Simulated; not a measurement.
# Li2As2Se4W2Mg2, r2SCAN: a self-consistent calculation at fixed positions

Program: an electronic-structure code (development build), plane waves with its own PAW datasets. The cell is a stack of two films. It was generated, and needn't be a real material.

## Input

Lengths are in Å, energies in eV and positions fractional. Keys for the starting density, mixing and convergence are left out.

```yaml
crystal:
  lattice:
    - [5.30218, -0.109363, 0.087007]
    - [-0.250614, 5.719988, 0.034542]
    - [0.181643, 0.071702, 11.196804]
  atoms:
    - { symbol: Li, position: [0.314066, 0.030481, 0.436005] }
    - { symbol: Li, position: [0.917826, 0.922468, 0.103092] }
    - { symbol: As, position: [0.823685, 0.473504, 0.363786] }
    - { symbol: As, position: [0.305564, 0.512918, 0.163393] }
    - { symbol: Se, position: [0.276867, 0.518765, 0.412395] }
    - { symbol: Se, position: [0.857024, 0.499179, 0.143418] }
    - { symbol: Se, position: [0.804046, 0.032213, 0.420201] }
    - { symbol: Se, position: [0.27561, 0.958774, 0.113087] }
    - { symbol: W, position: [0.569538, 0.780408, 0.63359] }
    - { symbol: W, position: [0.080864, 0.145724, 0.639914] }
    - { symbol: Mg, position: [0.613249, 0.283878, 0.839714] }
    - { symbol: Mg, position: [0.103696, 0.690037, 0.862332] }
kpoints:
  mp_grid: { grid: [4, 3, 2], shift: [0.0, 0.0, 0.0] }
magnetization:
  spin_polarized: false
scf:
  occupations: { method: fermi_dirac }
  lower_state_search: "off"
hamiltonian:
  pseudopotentials: { kind: paw }
  xc: r2scan
basis:
  ecutwfc: 500
```

## Result

- Free energy: -56688.5143 eV per cell, -4724.0429 eV per atom (its zero depends on the PAW datasets)
- Energy extrapolated to zero smearing: -56688.3751 eV per cell
- Valence electrons: 148
- k-points at the start of the run: 14
- Spin: not polarised

Electrons near each atom are the smooth valence density's integral over a sphere (radii in Å: Li 1.40, As 1.40, Se 1.40, W 1.40, Mg 1.40). The spheres may overlap, only waves up to 11 Å⁻¹ are summed, and the values aren't ionic charges.

| Atom | Electrons |
|---|---|
| Li 1 | 2.68 |
| Li 2 | 3.47 |
| As 3 | 13.89 |
| As 4 | 13.83 |
| Se 5 | 14.93 |
| Se 6 | 15.12 |
| Se 7 | 14.93 |
| Se 8 | 15.06 |
| W 9 | 11.71 |
| W 10 | 11.75 |
| Mg 11 | 8.54 |
| Mg 12 | 8.53 |

Long-wave Fourier components of the smooth valence density, as its integral over the cell times exp(-iG·r), in electrons:

| h k l | d, Å | Re | Im |
|---|---|---|---|
| 0 0 1 | 11.191 | -13.8 | -28.4 |
| 0 1 0 | 5.713 | -17.8 | 3.78 |
| 0 0 2 | 5.596 | -1.29 | -8.72 |
| 1 0 0 | 5.290 | 11.1 | -5.55 |
| 0 1 1 | 5.117 | -4.84 | 29.7 |
| 0 1 -1 | 5.060 | -7.26 | -17.7 |
| 1 0 1 | 4.846 | -3.65 | -22.0 |
| 1 0 -1 | 4.722 | 2.71 | -6.22 |
| 0 1 2 | 4.026 | 24.1 | -11.9 |
| 1 -1 0 | 4.013 | -12.4 | 5.26 |
| 0 1 -2 | 3.970 | 4.96 | 16.0 |
| 1 0 2 | 3.910 | -18.5 | 1.44 |
| 1 -1 1 | 3.796 | -17.1 | -27.0 |
| 1 0 -2 | 3.782 | 20.5 | -5.41 |

This state isn't known to be the ground state.
